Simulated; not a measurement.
# Li2Be2B2O6, PBE: a self-consistent calculation at fixed positions

Program: an electronic-structure code (development build), plane waves with its own PAW datasets. The cell is disordered. It was generated, and needn't be a real material.

## Input

Lengths are in Å, energies in eV and positions fractional. Keys for the starting density, mixing and convergence are left out.

```yaml
crystal:
  lattice:
    - [5.108293, -0.527202, -0.15198]
    - [0.506918, 4.855079, -0.20813]
    - [-0.068071, 1.115714, 4.083389]
  atoms:
    - { symbol: Li, position: [0.125783, 0.055375, 0.679132] }
    - { symbol: Li, position: [0.306676, 0.333564, 0.107676] }
    - { symbol: Be, position: [0.27147, 0.831528, 0.266248] }
    - { symbol: Be, position: [0.652657, 0.971638, 0.958964] }
    - { symbol: B, position: [0.71212, 0.597807, 0.314209] }
    - { symbol: B, position: [0.448509, 0.396602, 0.603793] }
    - { symbol: O, position: [0.690952, 0.459873, 0.931546] }
    - { symbol: O, position: [0.90454, 0.195532, 0.164253] }
    - { symbol: O, position: [0.634903, 0.118013, 0.458339] }
    - { symbol: O, position: [0.946143, 0.645107, 0.734441] }
    - { symbol: O, position: [0.065447, 0.496688, 0.430464] }
    - { symbol: O, position: [0.555182, 0.764279, 0.619015] }
kpoints:
  mp_grid: { grid: [4, 4, 5], shift: [0.0, 0.0, 0.5] }
magnetization:
  spin_polarized: false
scf:
  occupations: { method: fermi_dirac }
  lower_state_search: "off"
hamiltonian:
  pseudopotentials: { kind: paw }
  xc: pbe
basis:
  ecutwfc: 420
```

## Result

- Free energy: -4290.4419 eV per cell, -357.5368 eV per atom (its zero depends on the PAW datasets)
- Energy extrapolated to zero smearing: -4290.3795 eV per cell
- Valence electrons: 52
- k-points at the start of the run: 42
- Spin: not polarised

Electrons near each atom are the smooth valence density's integral over a sphere (radii in Å: Li 1.40, Be 1.31, B 1.15, O 0.95). The spheres may overlap, only waves up to 11 Å⁻¹ are summed, and the values aren't ionic charges.

| Atom | Electrons |
|---|---|
| Li 1 | 2.92 |
| Li 2 | 3.22 |
| Be 3 | 1.67 |
| Be 4 | 1.89 |
| B 5 | 2.53 |
| B 6 | 2.62 |
| O 7 | 5.51 |
| O 8 | 5.46 |
| O 9 | 5.47 |
| O 10 | 5.44 |
| O 11 | 5.50 |
| O 12 | 5.59 |

Long-wave Fourier components of the smooth valence density, as its integral over the cell times exp(-iG·r), in electrons:

| h k l | d, Å | Re | Im |
|---|---|---|---|
| 1 0 0 | 5.124 | 1.27 | 10.7 |
| 0 1 0 | 4.766 | -8.05 | -2.28 |
| 0 0 1 | 4.119 | -6.98 | 2.05 |
| 0 1 1 | 3.523 | -11.5 | -6.75 |
| 1 1 0 | 3.523 | -3.90 | -2.10 |
| 1 -1 0 | 3.458 | -4.28 | 1.03 |
| 1 0 -1 | 3.333 | 3.03 | 4.05 |
| 1 0 1 | 3.100 | 1.07 | -0.64 |
| 1 -1 -1 | 2.973 | -1.60 | -8.62 |
| 1 1 1 | 2.838 | 8.85 | -8.77 |
| 0 1 -1 | 2.825 | 6.73 | -2.14 |
| 2 0 0 | 2.562 | 5.31 | -6.28 |
| 1 1 -1 | 2.541 | 4.41 | -2.22 |
| 1 -1 1 | 2.412 | 12.5 | -1.35 |

This state isn't known to be the ground state.
